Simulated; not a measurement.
# Co2FeBC5N6, PBE: a self-consistent calculation at fixed positions

Program: an electronic-structure code (development build), plane waves with its own PAW datasets. The cell is a crystal's, with a point defect. It was generated, and needn't be a real material.

## Input

Lengths are in Å, energies in eV and positions fractional. Keys for the starting density, mixing and convergence are left out.

```yaml
crystal:
  lattice:
    - [-0.009361, 4.980601, 4.98362]
    - [4.978652, -0.006856, 4.981116]
    - [4.974982, 4.974427, -0.003187]
  atoms:
    - { symbol: Co, position: [0.498464, 0.512544, 0.483167], spin: 3.0 }
    - { symbol: Co, position: [0.26208, 0.247666, 0.24788], spin: 3.0 }
    - { symbol: Fe, position: [0.004598, 0.028914, 0.991314], spin: 4.0 }
    - { symbol: B, position: [0.789016, 0.168723, 0.197558] }
    - { symbol: C, position: [0.813847, 0.19475, 0.797838] }
    - { symbol: C, position: [0.196755, 0.832, 0.806008] }
    - { symbol: C, position: [0.208621, 0.817219, 0.168487] }
    - { symbol: C, position: [0.820914, 0.804, 0.187809] }
    - { symbol: C, position: [0.182034, 0.184831, 0.809645] }
    - { symbol: "N", position: [0.667954, 0.346074, 0.321475] }
    - { symbol: "N", position: [0.704778, 0.292846, 0.674346] }
    - { symbol: "N", position: [0.322273, 0.662762, 0.716914] }
    - { symbol: "N", position: [0.331693, 0.67949, 0.295543] }
    - { symbol: "N", position: [0.694505, 0.681875, 0.300151] }
    - { symbol: "N", position: [0.335899, 0.293163, 0.683728] }
kpoints:
  mp_grid: { grid: [3, 3, 3], shift: [0.5, 0.5, 0.0] }
magnetization:
  spin_polarized: true
scf:
  occupations: { method: fermi_dirac }
hamiltonian:
  pseudopotentials: { kind: paw }
  xc: pbe
basis:
  ecutwfc: 420
```

## Result

- Free energy: -18432.7733 eV per cell, -1228.8516 eV per atom (its zero depends on the PAW datasets)
- Energy extrapolated to zero smearing: -18432.6896 eV per cell
- Valence electrons: 103
- k-points at the start of the run: 14
- Spin: collinear
- Total spin moment of the cell: about 1.5 μB

Electrons near each atom are the smooth valence density's integral over a sphere (radii in Å: Co 1.39, Fe 1.40, B 1.15, C 1.06, N 1.02). The spheres may overlap, only waves up to 11 Å⁻¹ are summed, and the values aren't ionic charges. The spin moments are the program's own, from other spheres that don't overlap.

| Atom | Electrons | Spin moment, μB |
|---|---|---|
| Co 1 | 18.78 | -0.19 |
| Co 2 | 15.55 | 2.32 |
| Fe 3 | 17.80 | -0.13 |
| B 4 | 3.10 | 0.00 |
| C 5 | 4.60 | 0.00 |
| C 6 | 4.07 | 0.00 |
| C 7 | 4.28 | 0.00 |
| C 8 | 4.25 | 0.00 |
| C 9 | 4.34 | 0.01 |
| N 10 | 4.96 | -0.32 |
| N 11 | 5.34 | 0.00 |
| N 12 | 5.03 | 0.00 |
| N 13 | 5.27 | 0.00 |
| N 14 | 5.23 | 0.00 |
| N 15 | 5.05 | -0.01 |

Long-wave Fourier components of the smooth valence density, as its integral over the cell times exp(-iG·r), in electrons:

| h k l | d, Å | Re | Im |
|---|---|---|---|
| 1 0 0 | 5.760 | -6.78 | -16.1 |
| 0 1 0 | 5.756 | -4.14 | -16.1 |
| 0 0 1 | 5.750 | -2.86 | -14.8 |
| 1 1 1 | 5.745 | -3.20 | 13.3 |
| 1 1 0 | 4.984 | 32.1 | -3.96 |
| 0 1 1 | 4.981 | 35.0 | 3.16 |
| 1 0 1 | 4.981 | 32.0 | 1.94 |
| 1 -1 0 | 3.527 | 35.6 | 0.54 |
| 1 0 -1 | 3.525 | 34.5 | -6.62 |
| 0 1 -1 | 3.523 | 31.4 | -4.56 |
| 2 1 1 | 3.523 | 32.9 | -3.24 |
| 1 2 1 | 3.521 | 36.0 | -3.68 |
| 1 1 2 | 3.518 | 34.7 | 1.74 |
| 1 -1 -1 | 3.007 | 1.75 | 16.4 |

This state isn't known to be the ground state.
